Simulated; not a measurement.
# K2CoNiF8, r2SCAN: a self-consistent calculation at fixed positions

Program: an electronic-structure code (development build), plane waves with its own PAW datasets. The cell is a crystal's, with a point defect. It was generated, and needn't be a real material.

## Input

Lengths are in Å, energies in eV and positions fractional. Keys for the starting density, mixing and convergence are left out.

```yaml
crystal:
  lattice:
    - [4.303499, 0.046559, -0.042816]
    - [2.070841, -7.302616, -0.077518]
    - [0.05955, -0.044908, -6.007832]
  atoms:
    - { symbol: K, position: [0.20999, 0.655479, 0.066349] }
    - { symbol: K, position: [0.815064, 0.293597, 0.538544] }
    - { symbol: Co, position: [0.570291, 0.831666, 0.506429] }
    - { symbol: Ni, position: [0.451376, 0.172317, 0.025197] }
    - { symbol: F, position: [0.232149, 0.381588, 0.775899] }
    - { symbol: F, position: [0.754262, 0.621705, 0.319696] }
    - { symbol: F, position: [0.373659, 0.346549, 0.245331] }
    - { symbol: F, position: [0.711747, 0.658604, 0.775978] }
    - { symbol: F, position: [0.532568, 0.937795, 0.17728] }
    - { symbol: F, position: [0.469743, 0.042584, 0.680404] }
    - { symbol: F, position: [0.922902, 0.156233, 0.977739] }
    - { symbol: F, position: [0.07835, 0.855479, 0.494279] }
kpoints:
  mp_grid: { grid: [4, 3, 3], shift: [0.5, 0.0, 0.0] }
magnetization:
  spin_polarized: false
scf:
  occupations: { method: fermi_dirac }
  lower_state_search: "off"
hamiltonian:
  pseudopotentials: { kind: paw }
  xc: r2scan
basis:
  ecutwfc: 500
```

## Result

- Free energy: -20541.2142 eV per cell, -1711.7678 eV per atom (its zero depends on the PAW datasets)
- Energy extrapolated to zero smearing: -20541.1467 eV per cell
- Valence electrons: 109
- k-points at the start of the run: 18
- Spin: not polarised

Electrons near each atom are the smooth valence density's integral over a sphere (radii in Å: K 1.40, Co 1.39, Ni 1.38, F 0.96). The spheres may overlap, only waves up to 11 Å⁻¹ are summed, and the values aren't ionic charges.

| Atom | Electrons |
|---|---|
| K 1 | 7.85 |
| K 2 | 7.83 |
| Co 3 | 16.38 |
| Ni 4 | 17.33 |
| F 5 | 6.61 |
| F 6 | 6.68 |
| F 7 | 6.68 |
| F 8 | 6.61 |
| F 9 | 6.66 |
| F 10 | 6.68 |
| F 11 | 6.63 |
| F 12 | 6.64 |

Long-wave Fourier components of the smooth valence density, as its integral over the cell times exp(-iG·r), in electrons:

| h k l | d, Å | Re | Im |
|---|---|---|---|
| 0 1 0 | 7.324 | 12.2 | -1.40 |
| 0 0 1 | 6.006 | 0.02 | -1.88 |
| 0 1 1 | 4.680 | 2.08 | -24.3 |
| 0 1 -1 | 4.609 | -5.03 | -25.5 |
| 1 0 0 | 4.153 | -28.8 | 2.84 |
| 1 1 0 | 4.103 | -28.4 | 3.33 |
| 0 2 0 | 3.662 | -20.4 | -1.39 |
| 1 0 1 | 3.440 | -4.26 | -10.7 |
| 1 1 1 | 3.426 | 5.93 | 18.2 |
| 1 0 -1 | 3.392 | -1.29 | -21.1 |
| 1 1 -1 | 3.352 | -5.89 | 22.8 |
| 1 -1 0 | 3.264 | -3.87 | -0.01 |
| 1 2 0 | 3.193 | 9.54 | -6.26 |
| 0 2 1 | 3.148 | 1.87 | -32.8 |

This state isn't known to be the ground state.
